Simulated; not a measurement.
# Al2C2Mg, r2SCAN: a self-consistent calculation at fixed positions

Program: an electronic-structure code (development build), plane waves with its own PAW datasets. The cell is strained, with displaced atoms. It was generated, and needn't be a real material.

## Input

Lengths are in Å, energies in eV and positions fractional. Keys for the starting density, mixing and convergence are left out.

```yaml
crystal:
  lattice:
    - [3.393385, -0.033134, 0.013837]
    - [-1.725388, 2.920426, 0.006623]
    - [0.023835, 0.026935, 5.875874]
  atoms:
    - { symbol: Al, position: [0.356113, 0.684238, 0.37612] }
    - { symbol: Al, position: [0.69384, 0.358237, 0.623631] }
    - { symbol: C, position: [0.345385, 0.660763, 0.740283] }
    - { symbol: C, position: [0.661856, 0.319664, 0.252514] }
    - { symbol: Mg, position: [0.00319, 0.003634, 0.001768] }
kpoints:
  mp_grid: { grid: [6, 6, 3], shift: [0.0, 0.0, 0.0] }
magnetization:
  spin_polarized: false
scf:
  occupations: { method: fermi_dirac, width: 0.0201 }
  lower_state_search: "off"
hamiltonian:
  pseudopotentials: { kind: paw }
  xc: r2scan
basis:
  ecutwfc: 500
```

## Result

- Free energy: -3510.7493 eV per cell, -702.1499 eV per atom (its zero depends on the PAW datasets)
- Energy extrapolated to zero smearing: -3510.7493 eV per cell
- Valence electrons: 24
- k-points at the start of the run: 56
- Spin: not polarised

Electrons near each atom are the smooth valence density's integral over a sphere (radii in Å: Al 1.40, C 1.06, Mg 1.40). The spheres may overlap, only waves up to 11 Å⁻¹ are summed, and the values aren't ionic charges.

| Atom | Electrons |
|---|---|
| Al 1 | 2.98 |
| Al 2 | 2.97 |
| C 3 | 3.91 |
| C 4 | 3.90 |
| Mg 5 | 9.03 |

Long-wave Fourier components of the smooth valence density, as its integral over the cell times exp(-iG·r), in electrons:

| h k l | d, Å | Re | Im |
|---|---|---|---|
| 0 0 1 | 5.875 | 5.80 | -0.11 |
| 1 -1 0 | 2.955 | 4.19 | 0.24 |
| 0 0 2 | 2.938 | 2.10 | -0.39 |
| 1 0 0 | 2.905 | 3.89 | -0.02 |
| 0 1 0 | 2.903 | 4.19 | -0.26 |
| 1 -1 1 | 2.642 | 3.51 | 0.16 |
| 1 -1 -1 | 2.637 | 10.4 | -0.32 |
| 1 0 1 | 2.616 | 10.2 | -0.17 |
| 0 1 1 | 2.613 | 3.53 | -0.61 |
| 0 1 -1 | 2.593 | 10.3 | 0.11 |
| 1 0 -1 | 2.592 | 3.69 | 0.03 |
| 1 -1 2 | 2.086 | 7.45 | -0.18 |
| 1 -1 -2 | 2.081 | 6.76 | 0.02 |
| 1 0 2 | 2.078 | 6.97 | -0.21 |

This state isn't known to be the ground state.
